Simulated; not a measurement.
# Ga8Sr4, a composed functional: a self-consistent calculation at fixed positions

Program: an electronic-structure code (development build), plane waves with its own PAW datasets. The cell is a known structure type with other elements put in, at an estimated volume, with no exact symmetry. It was generated, and needn't be a real material.

## Input

Lengths are in Å, energies in eV and positions fractional. Keys for the starting density, mixing and convergence are left out.

```yaml
crystal:
  lattice:
    - [4.37833087, 0.06800998, -0.1300671]
    - [-2.13026776, 3.88777418, 0.17512173]
    - [-0.53329704, 0.52120979, 18.82389443]
  atoms:
    - { symbol: Ga, position: [0.343695, 0.641927, 0.16044] }
    - { symbol: Ga, position: [0.665026, 0.351839, 0.672737] }
    - { symbol: Ga, position: [0.323897, 0.661084, 0.339784] }
    - { symbol: Ga, position: [0.651108, 0.34931, 0.838756] }
    - { symbol: Sr, position: [0.013502, 0.985421, 0.997809] }
    - { symbol: Sr, position: [0.991087, 0.977321, 0.499803] }
    - { symbol: Ga, position: [0.365491, 0.673958, 0.613] }
    - { symbol: Ga, position: [0.686932, 0.287805, 0.12628] }
    - { symbol: Ga, position: [0.333408, 0.665323, 0.883319] }
    - { symbol: Ga, position: [0.660536, 0.323485, 0.388479] }
    - { symbol: Sr, position: [0.006178, 0.970977, 0.256642] }
    - { symbol: Sr, position: [0.982411, 0.969276, 0.752354] }
kpoints:
  mp_grid: { grid: [5, 5, 1], shift: [0.5, 0.0, 0.5] }
magnetization:
  spin_polarized: false
scf:
  occupations: { method: gaussian, width: 0.1414 }
  lower_state_search: "off"
hamiltonian:
  pseudopotentials: { kind: paw }
  xc: { exchange: r2scan, correlation: pbe }
basis:
  ecutwfc: 500
```

## Result

- Free energy: -44539.9704 eV per cell, -3711.6642 eV per atom (its zero depends on the PAW datasets)
- Energy extrapolated to zero smearing: -44539.9263 eV per cell
- Valence electrons: 144
- k-points at the start of the run: 13
- Spin: not polarised

Electrons near each atom are the smooth valence density's integral over a sphere (radii in Å: Ga 1.40, Sr 1.40). The spheres may overlap, only waves up to 11 Å⁻¹ are summed, and the values aren't ionic charges.

| Atom | Electrons |
|---|---|
| Ga 1 | 11.98 |
| Ga 2 | 11.98 |
| Ga 3 | 11.98 |
| Ga 4 | 11.99 |
| Sr 5 | 7.93 |
| Sr 6 | 7.97 |
| Ga 7 | 11.89 |
| Ga 8 | 11.94 |
| Ga 9 | 11.94 |
| Ga 10 | 11.93 |
| Sr 11 | 8.14 |
| Sr 12 | 8.12 |

Long-wave Fourier components of the smooth valence density, as its integral over the cell times exp(-iG·r), in electrons:

| h k l | d, Å | Re | Im |
|---|---|---|---|
| 0 0 1 | 18.777 | -0.49 | 0.20 |
| 0 0 2 | 9.388 | -18.2 | 2.12 |
| 0 0 3 | 6.259 | -2.66 | -1.48 |
| 0 0 4 | 4.694 | -40.1 | 3.49 |
| 0 1 0 | 3.916 | -17.6 | 2.61 |
| 0 1 1 | 3.878 | 3.95 | -3.90 |
| 1 0 0 | 3.872 | -19.4 | 1.29 |
| 1 0 -1 | 3.810 | 8.64 | 1.49 |
| 0 1 -1 | 3.790 | -2.96 | 0.70 |
| 1 0 1 | 3.774 | -6.10 | -3.38 |
| 1 -1 0 | 3.764 | -14.8 | -0.22 |
| 0 0 5 | 3.755 | -0.80 | 4.53 |
| 1 -1 -1 | 3.748 | -10.7 | -3.36 |
| 0 1 2 | 3.689 | 8.27 | 0.01 |

This state isn't known to be the ground state.
